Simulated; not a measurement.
# Cu6Br6, RPBE: a self-consistent calculation at fixed positions

Program: an electronic-structure code (development build), plane waves with its own PAW datasets. The cell is a slab in vacuum. It was generated, and needn't be a real material.

## Input

Lengths are in Å, energies in eV and positions fractional. Keys for the starting density, mixing and convergence are left out.

```yaml
crystal:
  lattice:
    - [6.68549, 0.0, 0.0]
    - [-0.228856, 18.79742, 0.0]
    - [0.0, 0.0, 17.30545034]
  atoms:
    - { symbol: Cu, position: [0.613546, 0.621315, 0.50480705] }
    - { symbol: Br, position: [0.245959, 0.664083, 0.50090503] }
    - { symbol: Cu, position: [0.253728, 0.534327, 0.49726546] }
    - { symbol: Br, position: [0.576777, 0.831501, 0.50226507] }
    - { symbol: Br, position: [0.224822, 0.33665, 0.50882526] }
    - { symbol: Cu, position: [0.933913, 0.288317, 0.50145235] }
    - { symbol: Br, position: [0.914127, 0.166715, 0.49774024] }
    - { symbol: Cu, position: [0.276122, 0.208118, 0.50022736] }
    - { symbol: Br, position: [0.226928, 0.004552, 0.50740624] }
    - { symbol: Br, position: [0.562935, 0.507126, 0.49697705] }
    - { symbol: Cu, position: [0.58365, 0.960207, 0.49478128] }
    - { symbol: Cu, position: [0.249128, 0.870776, 0.49117474] }
kpoints:
  mp_grid: { grid: [3, 1, 1], shift: [0.5, 0.5, 0.0] }
magnetization:
  spin_polarized: false
scf:
  occupations: { method: fermi_dirac }
  lower_state_search: "off"
hamiltonian:
  pseudopotentials: { kind: paw }
  xc: rpbe
efield:
  axis: 3
  dipole_correction: true
basis:
  ecutwfc: 420
```

## Result

- Free energy: -56517.5407 eV per cell, -4709.7951 eV per atom (its zero depends on the PAW datasets)
- Energy extrapolated to zero smearing: -56517.5377 eV per cell
- Valence electrons: 156
- k-points at the start of the run: 2
- Spin: not polarised

Electrons near each atom are the smooth valence density's integral over a sphere (radii in Å: Cu 1.40, Br 1.40). The spheres may overlap, only waves up to 11 Å⁻¹ are summed, and the values aren't ionic charges.

| Atom | Electrons |
|---|---|
| Cu 1 | 18.32 |
| Br 2 | 6.08 |
| Cu 3 | 18.46 |
| Br 4 | 6.10 |
| Br 5 | 6.25 |
| Cu 6 | 18.61 |
| Br 7 | 6.13 |
| Cu 8 | 18.09 |
| Br 9 | 6.05 |
| Br 10 | 6.38 |
| Cu 11 | 18.12 |
| Cu 12 | 18.19 |

Long-wave Fourier components of the smooth valence density, as its integral over the cell times exp(-iG·r), in electrons:

| h k l | d, Å | Re | Im |
|---|---|---|---|
| 0 1 0 | 18.797 | -0.69 | -0.92 |
| 0 0 1 | 17.305 | -154 | -0.59 |
| 0 1 1 | 12.732 | 1.61 | -0.24 |
| 0 1 -1 | 12.732 | -0.20 | 2.12 |
| 0 2 0 | 9.399 | 0.76 | -0.62 |
| 0 0 2 | 8.653 | 147 | 1.21 |
| 0 2 1 | 8.259 | 0.45 | -0.27 |
| 0 2 -1 | 8.259 | -1.93 | 1.51 |
| 0 1 2 | 7.860 | -2.47 | 1.34 |
| 0 1 -2 | 7.860 | 1.01 | -3.32 |
| 1 0 0 | 6.685 | -19.5 | -35.1 |
| 0 2 2 | 6.366 | -1.70 | 1.10 |
| 0 2 -2 | 6.366 | 3.05 | -2.37 |
| 1 -1 0 | 6.323 | -0.25 | 35.7 |

This state isn't known to be the ground state.
